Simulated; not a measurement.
# BaMgSe6C2, PBE: a self-consistent calculation at fixed positions

Program: an electronic-structure code (development build), plane waves with its own PAW datasets. The cell is a known structure type with other elements put in, at an estimated volume. It was generated, and needn't be a real material.

## Input

Lengths are in Å, energies in eV and positions fractional. Keys for the starting density, mixing and convergence are left out.

```yaml
crystal:
  lattice:
    - [3.234861, 5.602936, 0.0]
    - [-3.234861, 5.602936, 0.0]
    - [0.0, -3.735291, 7.20497]
  atoms:
    - { symbol: Ba, position: [0.5, 0.5, 0.5] }
    - { symbol: Mg, position: [0.0, 0.0, 0.0] }
    - { symbol: Se, position: [0.11144, 0.11148, 0.77298] }
    - { symbol: Se, position: [0.55006, 0.11144, 0.77298] }
    - { symbol: Se, position: [0.11148, 0.55006, 0.77298] }
    - { symbol: Se, position: [0.44994, 0.88852, 0.22702] }
    - { symbol: Se, position: [0.88852, 0.88856, 0.22702] }
    - { symbol: Se, position: [0.88856, 0.44994, 0.22702] }
    - { symbol: C, position: [0.26088, 0.26088, 0.78264] }
    - { symbol: C, position: [0.73912, 0.73912, 0.21736] }
kpoints:
  mp_grid: { grid: [4, 4, 3], shift: [0.5, 0.5, 0.5] }
magnetization:
  spin_polarized: false
scf:
  occupations: { method: fermi_dirac }
  lower_state_search: "off"
hamiltonian:
  pseudopotentials: { kind: paw }
  xc: pbe
basis:
  ecutwfc: 420
```

## Result

- Free energy: -41185.2676 eV per cell, -4118.5268 eV per atom (its zero depends on the PAW datasets)
- Energy extrapolated to zero smearing: -41185.2329 eV per cell
- Valence electrons: 124
- k-points at the start of the run: 16
- Spin: not polarised

Electrons near each atom are the smooth valence density's integral over a sphere (radii in Å: Ba 1.40, Mg 1.40, Se 1.40, C 1.06). The spheres may overlap, only waves up to 11 Å⁻¹ are summed, and the values aren't ionic charges.

| Atom | Electrons |
|---|---|
| Ba 1 | 7.27 |
| Mg 2 | 8.97 |
| Se 3 | 15.68 |
| Se 4 | 15.68 |
| Se 5 | 15.68 |
| Se 6 | 15.68 |
| Se 7 | 15.68 |
| Se 8 | 15.68 |
| C 9 | 5.00 |
| C 10 | 5.00 |

Long-wave Fourier components of the smooth valence density, as its integral over the cell times exp(-iG·r), in electrons:

| h k l | d, Å | Re | Im |
|---|---|---|---|
| 0 0 1 | 7.205 | 15.5 | 0.00 |
| 0 1 0 | 5.424 | 17.6 | 0.00 |
| 1 0 0 | 5.424 | 17.6 | 0.00 |
| 1 1 -1 | 5.424 | 17.6 | 0.00 |
| 0 1 -1 | 4.974 | -15.9 | 0.00 |
| 1 0 -1 | 4.974 | -15.9 | 0.00 |
| 1 1 0 | 4.974 | -15.9 | 0.00 |
| 0 1 1 | 3.889 | 44.5 | 0.00 |
| 1 0 1 | 3.889 | 44.5 | 0.00 |
| 1 1 -2 | 3.889 | 44.5 | 0.00 |
| 0 0 2 | 3.603 | -62.4 | 0.00 |
| 0 1 -2 | 3.423 | -18.0 | 0.00 |
| 1 0 -2 | 3.423 | -18.0 | 0.00 |
| 1 1 1 | 3.423 | -18.0 | 0.00 |

This state isn't known to be the ground state.
